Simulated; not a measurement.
# Sb2Be2I2, r2SCAN: a self-consistent calculation at fixed positions

Program: an electronic-structure code (development build), plane waves with its own PAW datasets. The cell is a known structure type with other elements put in, at an estimated volume. It was generated, and needn't be a real material.

## Input

Lengths are in Å, energies in eV and positions fractional. Keys for the starting density, mixing and convergence are left out.

```yaml
crystal:
  lattice:
    - [4.613641, 0.0, 0.0]
    - [-2.30682, 3.995531, 0.0]
    - [0.0, 0.0, 10.376238]
  atoms:
    - { symbol: Sb, position: [0.3333, 0.6667, 0.25] }
    - { symbol: Sb, position: [0.6666, 0.3333, 0.75] }
    - { symbol: Be, position: [0.3333, 0.6667, 0.75] }
    - { symbol: Be, position: [0.6666, 0.3333, 0.25] }
    - { symbol: I, position: [0.0, 0.0, 0.0] }
    - { symbol: I, position: [0.0, 0.0, 0.5] }
kpoints:
  mp_grid: { grid: [5, 5, 2], shift: [0.0, 0.0, 0.0] }
magnetization:
  spin_polarized: false
scf:
  occupations: { method: fermi_dirac }
  lower_state_search: "off"
hamiltonian:
  pseudopotentials: { kind: paw }
  xc: r2scan
basis:
  ecutwfc: 500
```

## Result

- Free energy: -28238.4145 eV per cell, -4706.4024 eV per atom (its zero depends on the PAW datasets)
- Energy extrapolated to zero smearing: -28238.3712 eV per cell
- Valence electrons: 68
- k-points at the start of the run: 18
- Spin: not polarised

Electrons near each atom are the smooth valence density's integral over a sphere (radii in Å: Sb 1.40, Be 1.31, I 1.40). The spheres may overlap, only waves up to 11 Å⁻¹ are summed, and the values aren't ionic charges.

| Atom | Electrons |
|---|---|
| Sb 1 | 12.92 |
| Sb 2 | 12.92 |
| Be 3 | 1.31 |
| Be 4 | 1.31 |
| I 5 | 15.01 |
| I 6 | 15.01 |

Long-wave Fourier components of the smooth valence density, as its integral over the cell times exp(-iG·r), in electrons:

| h k l | d, Å | Re | Im |
|---|---|---|---|
| 0 0 2 | 5.188 | 1.13 | 0.00 |
| 0 1 0 | 3.995 | 13.3 | 0.00 |
| 1 0 0 | 3.995 | 13.3 | 0.00 |
| 1 -1 0 | 3.995 | 13.3 | 0.00 |
| 0 1 1 | 3.729 | 16.5 | 0.00 |
| 0 1 -1 | 3.729 | -16.5 | 0.00 |
| 1 0 1 | 3.729 | -16.5 | -0.01 |
| 1 0 -1 | 3.729 | 16.5 | 0.01 |
| 1 -1 1 | 3.729 | 16.5 | 0.01 |
| 1 -1 -1 | 3.729 | -16.5 | -0.01 |
| 0 1 2 | 3.166 | 30.9 | 0.00 |
| 0 1 -2 | 3.166 | 30.9 | 0.00 |
| 1 0 2 | 3.166 | 30.9 | 0.00 |
| 1 0 -2 | 3.166 | 30.9 | 0.00 |

This state isn't known to be the ground state.
